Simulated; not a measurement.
# YGe2Rh2, r2SCAN +U: a self-consistent calculation at fixed positions

Program: an electronic-structure code (development build), plane waves with its own PAW datasets. The cell is strained, with displaced atoms. It was generated, and needn't be a real material.

## Input

Lengths are in Å, energies in eV and positions fractional. Keys for the starting density, mixing and convergence are left out.

```yaml
crystal:
  lattice:
    - [-0.001341, 4.108638, 0.005073]
    - [4.082501, -0.001341, 0.017636]
    - [2.018644, 2.047338, -5.071689]
  atoms:
    - { symbol: "Y", position: [0.99489, 0.01877, 0.000768] }
    - { symbol: Ge, position: [0.373869, 0.355846, 0.278999] }
    - { symbol: Ge, position: [0.644219, 0.617248, 0.744878] }
    - { symbol: Rh, position: [0.747014, 0.254432, 0.511928] }
    - { symbol: Rh, position: [0.246001, 0.753786, 0.493105] }
kpoints:
  mp_grid: { grid: [5, 5, 4], shift: [0.5, 0.5, 0.0] }
magnetization:
  spin_polarized: false
scf:
  occupations: { method: fermi_dirac }
  lower_state_search: "off"
hamiltonian:
  pseudopotentials: { kind: paw }
  xc: r2scan
  hubbard: { projectors: atomic, sites: [{ species: Rh, l: d, u_eff: 3.54 }] }
basis:
  ecutwfc: 500
```

## Result

- Free energy: -25297.5755 eV per cell, -5059.5151 eV per atom (its zero depends on the PAW datasets)
- Energy extrapolated to zero smearing: -25297.5300 eV per cell
- Valence electrons: 73
- k-points at the start of the run: 51
- Spin: not polarised

Electrons near each atom are the smooth valence density's integral over a sphere (radii in Å: Y 1.40, Ge 1.40, Rh 1.40). The spheres may overlap, only waves up to 11 Å⁻¹ are summed, and the values aren't ionic charges.

| Atom | Electrons |
|---|---|
| Y 1 | 8.80 |
| Ge 2 | 13.62 |
| Ge 3 | 13.53 |
| Rh 4 | 16.75 |
| Rh 5 | 16.75 |

Eigenvalues of the Hubbard occupation matrices (for one spin):

- Rh 4 4d: 0.86 0.92 0.93 0.94 0.94
- Rh 5 4d: 0.86 0.92 0.93 0.94 0.94

Long-wave Fourier components of the smooth valence density, as its integral over the cell times exp(-iG·r), in electrons:

| h k l | d, Å | Re | Im |
|---|---|---|---|
| 0 0 1 | 5.083 | -23.2 | 0.61 |
| 1 0 0 | 3.813 | -7.72 | 1.04 |
| 1 0 1 | 3.806 | -9.62 | 2.11 |
| 0 1 0 | 3.800 | -8.31 | -2.03 |
| 0 1 1 | 3.777 | -6.17 | -1.02 |
| 1 -1 0 | 2.897 | 2.66 | -2.96 |
| 1 1 1 | 2.895 | 2.90 | -0.94 |
| 0 1 -1 | 2.619 | 17.3 | 1.78 |
| 1 0 -1 | 2.617 | 20.0 | 0.47 |
| 1 0 2 | 2.611 | 20.6 | -2.85 |
| 0 1 2 | 2.596 | 16.5 | -1.38 |
| 0 0 2 | 2.541 | 5.38 | 1.96 |
| 1 1 0 | 2.524 | 20.7 | -0.47 |
| 1 -1 1 | 2.522 | 21.0 | 1.49 |

This state isn't known to be the ground state.
